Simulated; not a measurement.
# LiB3Pd, PBEsol: a self-consistent calculation at fixed positions

Program: an electronic-structure code (development build), plane waves with its own PAW datasets. The cell is a known structure type with other elements put in, at an estimated volume. It was generated, and needn't be a real material.

## Input

Lengths are in Å, energies in eV and positions fractional. Keys for the starting density, mixing and convergence are left out.

```yaml
crystal:
  lattice:
    - [0.0, 3.535459, 0.0]
    - [3.535459, 0.0, 0.0]
    - [1.76773, 1.76773, -4.49441]
  atoms:
    - { symbol: Li, position: [0.626, 0.626, 0.748] }
    - { symbol: B, position: [0.752, 0.252, 0.496] }
    - { symbol: B, position: [0.252, 0.752, 0.496] }
    - { symbol: Pd, position: [0.0, 0.0, 0.0] }
    - { symbol: B, position: [0.391, 0.391, 0.218] }
kpoints:
  mp_grid: { grid: [6, 6, 4], shift: [0.0, 0.0, 0.5] }
magnetization:
  spin_polarized: false
scf:
  occupations: { method: fermi_dirac }
  lower_state_search: "off"
hamiltonian:
  pseudopotentials: { kind: paw }
  xc: pbesol
basis:
  ecutwfc: 420
```

## Result

- Free energy: -7561.5373 eV per cell, -1512.3075 eV per atom (its zero depends on the PAW datasets)
- Energy extrapolated to zero smearing: -7561.4904 eV per cell
- Valence electrons: 30
- k-points at the start of the run: 42
- Spin: not polarised

Electrons near each atom are the smooth valence density's integral over a sphere (radii in Å: Li 1.40, B 1.15, Pd 1.40). The spheres may overlap, only waves up to 11 Å⁻¹ are summed, and the values aren't ionic charges.

| Atom | Electrons |
|---|---|
| Li 1 | 3.73 |
| B 2 | 2.31 |
| B 3 | 2.31 |
| Pd 4 | 17.03 |
| B 5 | 2.40 |

Long-wave Fourier components of the smooth valence density, as its integral over the cell times exp(-iG·r), in electrons:

| h k l | d, Å | Re | Im |
|---|---|---|---|
| 0 0 1 | 4.494 | 10.9 | 0.31 |
| 0 1 0 | 3.290 | 9.88 | 0.51 |
| 1 0 0 | 3.290 | 9.88 | 0.51 |
| 0 1 1 | 3.290 | 9.88 | -0.51 |
| 1 0 1 | 3.290 | 9.88 | -0.51 |
| 1 1 1 | 2.500 | 10.7 | 0.00 |
| 1 -1 0 | 2.500 | 10.7 | 0.00 |
| 0 1 2 | 2.286 | 10.3 | -0.56 |
| 0 1 -1 | 2.286 | 10.3 | 0.56 |
| 1 0 2 | 2.286 | 10.3 | -0.56 |
| 1 0 -1 | 2.286 | 10.3 | 0.56 |
| 0 0 2 | 2.247 | 7.76 | -0.29 |
| 1 1 0 | 2.185 | 9.53 | -1.01 |
| 1 1 2 | 2.185 | 9.53 | 1.01 |

This state isn't known to be the ground state.
